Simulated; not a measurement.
# CPt, PBE: a self-consistent calculation at fixed positions

Program: an electronic-structure code (development build), plane waves with its own PAW datasets. The cell is a known structure type with other elements put in, then strained and with its atoms displaced. It was generated, and needn't be a real material.

## Input

Lengths are in Å, energies in eV and positions fractional. Keys for the starting density, mixing and convergence are left out.

```yaml
crystal:
  lattice:
    - [2.766348, -0.029185, -0.020778]
    - [-0.029185, 2.758693, 0.024872]
    - [-0.020778, 0.024872, 2.732085]
  atoms:
    - { symbol: C, position: [0.566, 0.533188, 0.539281] }
    - { symbol: Pt, position: [0.005648, 0.936636, 0.028692] }
kpoints:
  mp_grid: { grid: [6, 6, 7], shift: [0.5, 0.0, 0.0] }
magnetization:
  spin_polarized: false
scf:
  occupations: { method: fermi_dirac }
  lower_state_search: "off"
hamiltonian:
  pseudopotentials: { kind: paw }
  xc: pbe
basis:
  ecutwfc: 420
```

## Result

- Free energy: -12769.9815 eV per cell, -6384.9908 eV per atom (its zero depends on the PAW datasets)
- Energy extrapolated to zero smearing: -12769.9588 eV per cell
- Valence electrons: 22
- k-points at the start of the run: 126
- Spin: not polarised

Electrons near each atom are the smooth valence density's integral over a sphere (radii in Å: C 1.06, Pt 1.40). The spheres may overlap, only waves up to 11 Å⁻¹ are summed, and the values aren't ionic charges.

| Atom | Electrons |
|---|---|
| C 1 | 3.64 |
| Pt 2 | 17.34 |

Long-wave Fourier components of the smooth valence density, as its integral over the cell times exp(-iG·r), in electrons:

| h k l | d, Å | Re | Im |
|---|---|---|---|
| 1 0 0 | 2.766 | 8.07 | 0.48 |
| 0 1 0 | 2.758 | 7.14 | 4.27 |
| 0 0 1 | 2.732 | 7.72 | -1.27 |
| 1 -1 0 | 1.974 | 6.72 | -2.85 |
| 0 1 1 | 1.958 | 6.96 | 0.91 |
| 1 0 -1 | 1.958 | 7.13 | 0.73 |
| 1 1 0 | 1.933 | 6.44 | 1.62 |
| 1 0 1 | 1.929 | 6.66 | -1.88 |
| 0 1 -1 | 1.924 | 5.98 | 3.33 |
| 1 -1 -1 | 1.618 | 3.33 | -1.03 |
| 1 -1 1 | 1.582 | 2.67 | -1.98 |
| 1 1 1 | 1.579 | 3.43 | 1.05 |
| 1 1 -1 | 1.576 | 2.80 | 2.13 |
| 2 0 0 | 1.383 | 2.79 | -0.38 |

This state isn't known to be the ground state.
